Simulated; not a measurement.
# Te2Cd2, r2SCAN: a self-consistent calculation at fixed positions

Program: an electronic-structure code (development build), plane waves with its own PAW datasets. The cell is strained, with displaced atoms. It was generated, and needn't be a real material.

## Input

Lengths are in Å, energies in eV and positions fractional. Keys for the starting density, mixing and convergence are left out.

```yaml
crystal:
  lattice:
    - [-3.171087, 6.310847, 3.19309]
    - [3.148005, 0.002755, 3.164499]
    - [3.15312, 3.14762, -0.00236]
  atoms:
    - { symbol: Te, position: [0.147462, 0.375615, 0.249482] }
    - { symbol: Te, position: [0.62696, 0.861946, 0.2423] }
    - { symbol: Cd, position: [0.989462, 0.002593, 0.981818] }
    - { symbol: Cd, position: [0.500624, 0.497699, 0.029589] }
kpoints:
  mp_grid: { grid: [3, 5, 5], shift: [0.0, 0.0, 0.0] }
magnetization:
  spin_polarized: false
scf:
  occupations: { method: fermi_dirac }
  lower_state_search: "off"
hamiltonian:
  pseudopotentials: { kind: paw }
  xc: r2scan
basis:
  ecutwfc: 500
```

## Result

- Free energy: -30527.6897 eV per cell, -7631.9224 eV per atom (its zero depends on the PAW datasets)
- Energy extrapolated to zero smearing: -30527.6897 eV per cell
- Valence electrons: 72
- k-points at the start of the run: 38
- Spin: not polarised

Electrons near each atom are the smooth valence density's integral over a sphere (radii in Å: Te 1.40, Cd 1.40). The spheres may overlap, only waves up to 11 Å⁻¹ are summed, and the values aren't ionic charges.

| Atom | Electrons |
|---|---|
| Te 1 | 14.27 |
| Te 2 | 14.30 |
| Cd 3 | 18.78 |
| Cd 4 | 18.90 |

Long-wave Fourier components of the smooth valence density, as its integral over the cell times exp(-iG·r), in electrons:

| h k l | d, Å | Re | Im |
|---|---|---|---|
| 1 0 0 | 7.324 | -1.43 | 0.06 |
| 0 1 0 | 3.814 | -0.71 | 0.18 |
| 0 1 1 | 3.802 | 1.15 | 5.22 |
| 1 0 1 | 3.799 | -1.30 | 7.08 |
| 2 0 0 | 3.662 | 26.7 | -19.7 |
| 0 0 1 | 3.648 | 30.3 | -23.0 |
| 1 1 1 | 3.644 | 29.9 | 21.6 |
| 1 -1 0 | 3.640 | 32.5 | 22.7 |
| 1 1 0 | 3.173 | 8.24 | 1.58 |
| 1 -1 -1 | 3.156 | 8.13 | 4.66 |
| 2 0 1 | 3.151 | 7.84 | 3.19 |
| 1 0 -1 | 2.908 | 0.67 | -3.62 |
| 2 1 1 | 2.903 | 2.10 | 2.65 |
| 2 -1 0 | 2.893 | 0.71 | 0.95 |

This state isn't known to be the ground state.
